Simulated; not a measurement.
# Ni2Ge2Nd2, a composed functional +U: a self-consistent calculation at fixed positions

Program: an electronic-structure code (development build), plane waves with its own PAW datasets. The cell is a known structure type with other elements put in, at an estimated volume. It was generated, and needn't be a real material.

## Input

Lengths are in Å, energies in eV and positions fractional. Keys for the starting density, mixing and convergence are left out.

```yaml
crystal:
  lattice:
    - [4.07207925, 0.0, 0.0]
    - [0.0, 4.07207925, 0.0]
    - [0.0, 0.0, 7.76370228]
  atoms:
    - { symbol: Ni, position: [0.75, 0.25, 0.0] }
    - { symbol: Ni, position: [0.25, 0.75, 0.0] }
    - { symbol: Ge, position: [0.25, 0.25, 0.225] }
    - { symbol: Ge, position: [0.75, 0.75, 0.775] }
    - { symbol: Nd, position: [0.25, 0.25, 0.652] }
    - { symbol: Nd, position: [0.75, 0.75, 0.348] }
kpoints:
  mp_grid: { grid: [5, 5, 3], shift: [0.0, 0.0, 0.0] }
magnetization:
  spin_polarized: false
scf:
  occupations: { method: fermi_dirac }
hamiltonian:
  pseudopotentials: { kind: paw }
  xc:
    exchange: { pbe: { weight: 1.0, kappa: 0.972, mu: 0.2289 } }
    correlation: lyp
  hubbard:
    projectors: all-electron-ortho-atomic
    sites:
      - { species: Nd, l: f, u_eff: 6.71 }
      - { species: Ni, l: d, u_eff: 1.7 }
basis:
  ecutwfc: 420
```

## Result

- Free energy: -34963.5211 eV per cell, -5827.2535 eV per atom (its zero depends on the PAW datasets)
- Energy extrapolated to zero smearing: -34963.3749 eV per cell
- Valence electrons: 92
- k-points at the start of the run: 38 (the crystal's symmetry wasn't imposed)
- Spin: not polarised

Electrons near each atom are the smooth valence density's integral over a sphere (radii in Å: Ni 1.38, Ge 1.40, Nd 1.40). The spheres may overlap, only waves up to 11 Å⁻¹ are summed, and the values aren't ionic charges.

| Atom | Electrons |
|---|---|
| Ni 1 | 17.34 |
| Ni 2 | 17.34 |
| Ge 3 | 12.94 |
| Ge 4 | 12.94 |
| Nd 5 | 11.66 |
| Nd 6 | 11.66 |

Eigenvalues of the Hubbard occupation matrices (for one spin):

- Ni 1 3d: 0.84 0.89 0.89 0.89 0.95
- Ni 2 3d: 0.84 0.89 0.89 0.89 0.95
- Nd 5 4f: 0.00 0.00 0.00 0.00 0.00 0.80 0.98
- Nd 6 4f: 0.00 0.00 0.00 0.00 0.00 0.80 0.98

Long-wave Fourier components of the smooth valence density, as its integral over the cell times exp(-iG·r), in electrons:

| h k l | d, Å | Re | Im |
|---|---|---|---|
| 0 0 1 | 7.764 | 24.4 | 0.00 |
| 0 0 2 | 3.882 | 3.35 | 0.00 |
| 0 1 1 | 3.606 | -7.91 | 0.00 |
| 0 1 -1 | 3.606 | 7.91 | 0.00 |
| 1 0 1 | 3.606 | -7.91 | 0.00 |
| 1 0 -1 | 3.606 | 7.92 | 0.00 |
| 1 1 0 | 2.879 | -4.78 | -0.01 |
| 1 -1 0 | 2.879 | 4.78 | -0.01 |
| 0 1 2 | 2.810 | -17.2 | -0.01 |
| 0 1 -2 | 2.810 | 17.2 | 0.01 |
| 1 0 2 | 2.810 | -17.2 | 0.00 |
| 1 0 -2 | 2.810 | 17.2 | 0.00 |
| 1 1 1 | 2.700 | 29.8 | 0.04 |
| 1 1 -1 | 2.700 | 29.8 | 0.01 |

This state isn't known to be the ground state.
